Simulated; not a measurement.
# Tb6Pd4, PBE: a self-consistent calculation at fixed positions

Program: an electronic-structure code (development build), plane waves with its own PAW datasets. The cell is disordered. It was generated, and needn't be a real material.

## Input

Lengths are in Å, energies in eV and positions fractional. Keys for the starting density, mixing and convergence are left out.

```yaml
crystal:
  lattice:
    - [6.697313, 0.427676, 0.356376]
    - [0.51614, 6.03439, -1.006362]
    - [0.530471, -1.639157, 6.561848]
  atoms:
    - { symbol: Tb, position: [0.768137, 0.054552, 0.369182] }
    - { symbol: Tb, position: [0.601375, 0.751763, 0.620189] }
    - { symbol: Pd, position: [0.835105, 0.097597, 0.93438] }
    - { symbol: Pd, position: [0.446886, 0.619402, 0.191295] }
    - { symbol: Pd, position: [0.835231, 0.53606, 0.184241] }
    - { symbol: Pd, position: [0.449507, 0.363878, 0.709343] }
    - { symbol: Tb, position: [0.125533, 0.740233, 0.981774] }
    - { symbol: Tb, position: [0.160826, 0.964194, 0.570354] }
    - { symbol: Tb, position: [0.417293, 0.126349, 0.107695] }
    - { symbol: Tb, position: [0.053506, 0.448297, 0.500356] }
kpoints:
  mp_grid: { grid: [3, 3, 3], shift: [0.5, 0.5, 0.0] }
magnetization:
  spin_polarized: false
scf:
  occupations: { method: fermi_dirac, width: 0.0295 }
  lower_state_search: "off"
hamiltonian:
  pseudopotentials: { kind: paw }
  xc: pbe
basis:
  ecutwfc: 420
```

## Result

- Free energy: -87523.5963 eV per cell, -8752.3596 eV per atom (its zero depends on the PAW datasets)
- Energy extrapolated to zero smearing: -87523.3457 eV per cell
- Valence electrons: 186
- k-points at the start of the run: 14
- Spin: not polarised

Electrons near each atom are the smooth valence density's integral over a sphere (radii in Å: Tb 1.40, Pd 1.40). The spheres may overlap, only waves up to 11 Å⁻¹ are summed, and the values aren't ionic charges.

| Atom | Electrons |
|---|---|
| Tb 1 | 17.02 |
| Tb 2 | 16.97 |
| Pd 3 | 17.29 |
| Pd 4 | 17.28 |
| Pd 5 | 17.34 |
| Pd 6 | 17.21 |
| Tb 7 | 17.00 |
| Tb 8 | 16.98 |
| Tb 9 | 16.94 |
| Tb 10 | 17.01 |

Long-wave Fourier components of the smooth valence density, as its integral over the cell times exp(-iG·r), in electrons:

| h k l | d, Å | Re | Im |
|---|---|---|---|
| 1 0 0 | 6.543 | -3.87 | 4.35 |
| 0 0 1 | 6.143 | -2.38 | -9.90 |
| 0 1 0 | 5.542 | 1.60 | 7.03 |
| 0 1 -1 | 5.355 | -0.54 | -7.65 |
| 1 0 1 | 4.955 | 8.65 | -1.58 |
| 1 1 0 | 4.717 | 11.6 | 9.49 |
| 1 1 -1 | 4.211 | 24.5 | 7.09 |
| 1 0 -1 | 4.117 | -17.1 | 1.17 |
| 1 -1 1 | 4.080 | -12.5 | -0.26 |
| 1 -1 0 | 3.867 | -2.08 | 3.37 |
| 0 1 1 | 3.466 | 5.10 | 7.96 |
| 1 1 1 | 3.400 | 8.66 | 25.7 |
| 0 1 -2 | 3.330 | 9.68 | -16.1 |
| 2 0 0 | 3.272 | 9.86 | 7.37 |

This state isn't known to be the ground state.
